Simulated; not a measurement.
# O2, PBE: a self-consistent calculation at fixed positions

Program: an electronic-structure code (development build), plane waves with its own PAW datasets. The system is an isolated atom, molecule or cluster in a periodic box.

## Input

Lengths are in Å, energies in eV and positions fractional. Keys for the starting density, mixing and convergence are left out.

```yaml
crystal:
  lattice:
    - [7.811846, 0.0, 0.0]
    - [0.0, 10.367532, 0.0]
    - [0.0, 0.0, 6.725567]
  atoms:
    - { symbol: O, position: [0.783416, 0.361178, 0.943755] }
    - { symbol: O, position: [0.722915, 0.476673, 0.922677] }
kpoints:
  mp_grid: { grid: [1, 1, 1], shift: [0.0, 0.0, 0.0] }
magnetization:
  spin_polarized: false
scf:
  occupations: { method: fermi_dirac }
  lower_state_search: "off"
hamiltonian:
  pseudopotentials: { kind: paw }
  xc: pbe
basis:
  ecutwfc: 420
```

## Result

- Free energy: -1128.9064 eV per cell, -564.4532 eV per atom (its zero depends on the PAW datasets)
- Energy extrapolated to zero smearing: -1128.7678 eV per cell
- Valence electrons: 12
- k-points at the start of the run: 1
- Spin: not polarised

Electrons near each atom are the smooth valence density's integral over a sphere (radii in Å: O 0.95). The spheres may overlap, only waves up to 11 Å⁻¹ are summed, and the values aren't ionic charges.

| Atom | Electrons |
|---|---|
| O 1 | 5.64 |
| O 2 | 5.64 |

Long-wave Fourier components of the smooth valence density, as its integral over the cell times exp(-iG·r), in electrons:

| h k l | d, Å | Re | Im |
|---|---|---|---|
| 0 1 0 | 10.367 | -9.48 | -5.29 |
| 1 0 0 | 7.812 | 0.22 | 11.1 |
| 0 0 1 | 6.726 | 10.1 | 4.52 |
| 1 1 0 | 6.239 | 5.09 | -9.55 |
| 1 -1 0 | 6.239 | -4.71 | -8.06 |
| 0 1 1 | 5.642 | -6.17 | -8.26 |
| 0 1 -1 | 5.642 | -9.76 | -0.88 |
| 0 2 0 | 5.184 | 4.13 | 6.71 |
| 1 0 1 | 5.097 | -3.96 | 9.38 |
| 1 0 -1 | 5.097 | 4.45 | 9.46 |
| 1 1 1 | 4.574 | 8.01 | -6.24 |
| 1 1 -1 | 4.574 | 0.69 | -9.90 |
| 1 -1 1 | 4.574 | -0.91 | -8.25 |
| 1 -1 -1 | 4.574 | -7.33 | -5.26 |

This state isn't known to be the ground state.
